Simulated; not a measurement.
# Ag2V2Eu2, r2SCAN +U: a self-consistent calculation at fixed positions

Program: an electronic-structure code (development build), plane waves with its own PAW datasets. The cell is a known structure type with other elements put in, then strained and with its atoms displaced. It was generated, and needn't be a real material.

## Input

Lengths are in Å, energies in eV and positions fractional. Keys for the starting density, mixing and convergence are left out.

```yaml
crystal:
  lattice:
    - [2.09027, 3.611274, 0.020757]
    - [-2.080236, 3.605481, 0.011777]
    - [0.016462, 0.034435, 7.635224]
  symmetry: { detect: false, time_reversal: true }
  atoms:
    - { symbol: Ag, position: [0.355406, 0.274501, 0.74861] }
    - { symbol: Ag, position: [0.670578, 0.701072, 0.248329] }
    - { symbol: V, position: [0.354471, 0.341767, 0.285089] }
    - { symbol: V, position: [0.682225, 0.620964, 0.730749] }
    - { symbol: Eu, position: [0.034655, 0.959427, 0.016854] }
    - { symbol: Eu, position: [0.982924, 0.985374, 0.474529] }
kpoints:
  mp_grid: { grid: [5, 5, 3], shift: [0.0, 0.0, 0.0] }
magnetization:
  spin_polarized: false
scf:
  occupations: { method: gaussian, width: 0.0264 }
hamiltonian:
  pseudopotentials: { kind: paw }
  xc: r2scan
  hubbard:
    projectors: all-electron-ortho-atomic
    sites:
      - { species: Eu, l: f, u_eff: 7.25 }
      - { species: V, l: d, u_eff: 4.57 }
basis:
  ecutwfc: 500
```

## Result

- Free energy: -38572.2034 eV per cell, -6428.7006 eV per atom (its zero depends on the PAW datasets)
- Energy extrapolated to zero smearing: -38572.2028 eV per cell
- Valence electrons: 98
- k-points at the start of the run: 38
- Spin: not polarised

Electrons near each atom are the smooth valence density's integral over a sphere (radii in Å: Ag 1.40, V 1.40, Eu 1.40). The spheres may overlap, only waves up to 11 Å⁻¹ are summed, and the values aren't ionic charges.

| Atom | Electrons |
|---|---|
| Ag 1 | 18.53 |
| Ag 2 | 18.69 |
| V 3 | 12.52 |
| V 4 | 12.31 |
| Eu 5 | 14.72 |
| Eu 6 | 14.93 |

Eigenvalues of the Hubbard occupation matrices (for one spin):

- V 3 3d: 0.08 0.13 0.19 0.72 0.84
- V 4 3d: 0.08 0.09 0.10 0.82 0.83
- Eu 5 4f: 0.00 0.00 0.01 0.01 1.00 1.00 1.00
- Eu 6 4f: 0.00 0.01 0.01 0.01 1.00 1.00 1.00

Long-wave Fourier components of the smooth valence density, as its integral over the cell times exp(-iG·r), in electrons:

| h k l | d, Å | Re | Im |
|---|---|---|---|
| 0 0 1 | 7.635 | -3.97 | -3.85 |
| 0 0 2 | 3.817 | -25.3 | 2.37 |
| 1 0 0 | 3.615 | -3.32 | 1.19 |
| 1 1 0 | 3.608 | -3.86 | 2.74 |
| 0 1 0 | 3.607 | 3.33 | 1.89 |
| 1 0 1 | 3.278 | 8.91 | -5.39 |
| 1 1 1 | 3.274 | -1.40 | -5.22 |
| 0 1 1 | 3.262 | 14.7 | 0.43 |
| 0 1 -1 | 3.260 | -11.5 | 5.12 |
| 1 0 -1 | 3.257 | -5.92 | 0.39 |
| 1 1 -1 | 3.251 | 3.76 | -0.10 |
| 1 0 2 | 2.636 | 38.9 | -3.27 |
| 1 1 2 | 2.634 | 30.9 | 2.87 |
| 0 1 2 | 2.623 | 33.8 | 4.43 |

This state isn't known to be the ground state.
